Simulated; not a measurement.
# K4AsP2, r2SCANh: a self-consistent calculation at fixed positions

Program: an electronic-structure code (development build), plane waves with its own PAW datasets. The cell is a known structure type with other elements put in, at an estimated volume. It was generated, and needn't be a real material.

## Input

Lengths are in Å, energies in eV and positions fractional. Keys for the starting density, mixing and convergence are left out.

```yaml
crystal:
  lattice:
    - [2.792034, 4.835945, 0.0]
    - [-2.792034, 4.835945, 0.0]
    - [0.0, -3.22396, 8.854485]
  atoms:
    - { symbol: K, position: [0.3891, 0.3891, 0.1673] }
    - { symbol: K, position: [0.6109, 0.6109, 0.8327] }
    - { symbol: As, position: [0.0, 0.0, 0.0] }
    - { symbol: P, position: [0.0883, 0.0883, 0.2649] }
    - { symbol: P, position: [0.9117, 0.9117, 0.7351] }
    - { symbol: K, position: [0.208, 0.208, 0.624] }
    - { symbol: K, position: [0.792, 0.792, 0.376] }
kpoints:
  mp_grid: { grid: [3, 3, 1], shift: [0, 0, 0] }
magnetization:
  spin_polarized: false
scf:
  occupations: { method: gaussian, width: 0.0548 }
hamiltonian:
  pseudopotentials: { kind: paw }
  xc: r2scanh
basis:
  ecutwfc: 500
```

## Result

The hybrid ran on the mesh above. Its free energy and density were then corrected to a 4×4×2 mesh, by adding the change that an r2SCAN run showed between the two meshes.

- Free energy: -12553.4956 eV per cell, -1793.3565 eV per atom (its zero depends on the PAW datasets)
- Valence electrons: 61
- k-points at the start of the run: 4
- Spin: not polarised

Electrons near each atom are the smooth valence density's integral over a sphere (radii in Å: K 1.40, As 1.40, P 1.39). The spheres may overlap, only waves up to 11 Å⁻¹ are summed, and the values aren't ionic charges.

| Atom | Electrons |
|---|---|
| K 1 | 7.84 |
| K 2 | 7.84 |
| As 3 | 14.09 |
| P 4 | 4.32 |
| P 5 | 4.32 |
| K 6 | 7.84 |
| K 7 | 7.84 |

Long-wave Fourier components of the smooth valence density, as its integral over the cell times exp(-iG·r), in electrons:

| h k l | d, Å | Re | Im |
|---|---|---|---|
| 0 0 1 | 8.854 | 9.88 | 0.00 |
| 1 1 -1 | 4.758 | 11.7 | 0.00 |
| 0 1 0 | 4.758 | 11.7 | 0.00 |
| 1 0 0 | 4.758 | 11.7 | 0.00 |
| 0 1 -1 | 4.544 | 6.27 | 0.00 |
| 1 0 -1 | 4.544 | 6.27 | 0.00 |
| 1 1 0 | 4.544 | 6.30 | 0.00 |
| 0 0 2 | 4.427 | -0.75 | 0.00 |
| 0 1 1 | 3.909 | 2.67 | 0.00 |
| 1 0 1 | 3.909 | 2.67 | 0.00 |
| 1 1 -2 | 3.909 | 2.66 | 0.00 |
| 0 1 -2 | 3.576 | 28.6 | 0.00 |
| 1 0 -2 | 3.576 | 28.6 | 0.00 |
| 1 1 1 | 3.576 | 28.6 | 0.00 |

This state isn't known to be the ground state.
